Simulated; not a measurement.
# As2In2O9Cs2, r2SCAN: a self-consistent calculation at fixed positions

Program: an electronic-structure code (development build), plane waves with its own PAW datasets. The cell is a known structure type with other elements put in, at an estimated volume. It was generated, and needn't be a real material.

## Input

Lengths are in Å, energies in eV and positions fractional. Keys for the starting density, mixing and convergence are left out.

```yaml
crystal:
  lattice:
    - [7.512234, 0.0, 0.0]
    - [-0.771507, 8.485679, 0.0]
    - [-1.636307, -1.702796, 4.655398]
  atoms:
    - { symbol: As, position: [0.8555, 0.2769, 0.1248] }
    - { symbol: As, position: [0.1445, 0.7231, 0.8752] }
    - { symbol: In, position: [0.7241, 0.4694, 0.6738] }
    - { symbol: In, position: [0.2759, 0.5306, 0.3262] }
    - { symbol: O, position: [0.79, 0.2812, 0.436] }
    - { symbol: O, position: [0.21, 0.7188, 0.564] }
    - { symbol: O, position: [0.772, 0.1098, 0.878] }
    - { symbol: O, position: [0.228, 0.8902, 0.122] }
    - { symbol: O, position: [0.762, 0.432, 0.041] }
    - { symbol: O, position: [0.238, 0.568, 0.959] }
    - { symbol: O, position: [0.913, 0.6721, 0.792] }
    - { symbol: O, position: [0.087, 0.3279, 0.208] }
    - { symbol: O, position: [0.5, 0.5, 0.5] }
    - { symbol: Cs, position: [0.7033, 0.8477, 0.2835] }
    - { symbol: Cs, position: [0.2967, 0.1523, 0.7165] }
kpoints:
  mp_grid: { grid: [3, 3, 4], shift: [0.0, 0.5, 0.0] }
magnetization:
  spin_polarized: false
scf:
  occupations: { method: fermi_dirac }
  lower_state_search: "off"
hamiltonian:
  pseudopotentials: { kind: paw }
  xc: r2scan
basis:
  ecutwfc: 500
```

## Result

- Free energy: -37438.9722 eV per cell, -2495.9315 eV per atom (its zero depends on the PAW datasets)
- Energy extrapolated to zero smearing: -37438.9722 eV per cell
- Valence electrons: 128
- k-points at the start of the run: 19
- Spin: not polarised

Electrons near each atom are the smooth valence density's integral over a sphere (radii in Å: As 1.40, In 1.40, O 0.95, Cs 1.40). The spheres may overlap, only waves up to 11 Å⁻¹ are summed, and the values aren't ionic charges.

| Atom | Electrons |
|---|---|
| As 1 | 17.49 |
| As 2 | 17.49 |
| In 3 | 12.73 |
| In 4 | 12.73 |
| O 5 | 5.77 |
| O 6 | 5.77 |
| O 7 | 5.97 |
| O 8 | 5.97 |
| O 9 | 5.91 |
| O 10 | 5.91 |
| O 11 | 5.95 |
| O 12 | 5.95 |
| O 13 | 6.07 |
| Cs 14 | 6.66 |
| Cs 15 | 6.66 |

Long-wave Fourier components of the smooth valence density, as its integral over the cell times exp(-iG·r), in electrons:

| h k l | d, Å | Re | Im |
|---|---|---|---|
| 0 1 0 | 7.969 | -34.2 | 0.00 |
| 1 0 0 | 6.986 | 18.3 | 0.00 |
| 1 -1 0 | 5.875 | -32.0 | 0.00 |
| 0 1 -1 | 4.802 | 22.0 | 0.00 |
| 1 1 0 | 4.795 | 30.8 | 0.00 |
| 1 0 -1 | 4.734 | 19.8 | 0.00 |
| 0 0 1 | 4.655 | 11.5 | 0.00 |
| 1 1 -1 | 4.512 | 10.8 | 0.00 |
| 0 2 0 | 3.985 | -8.86 | 0.00 |
| 1 -2 0 | 3.809 | -9.24 | 0.00 |
| 1 -1 -1 | 3.737 | -49.8 | 0.00 |
| 0 2 -1 | 3.724 | -37.3 | 0.00 |
| 1 -1 1 | 3.567 | 11.6 | 0.00 |
| 0 1 1 | 3.527 | -7.89 | 0.00 |

This state isn't known to be the ground state.
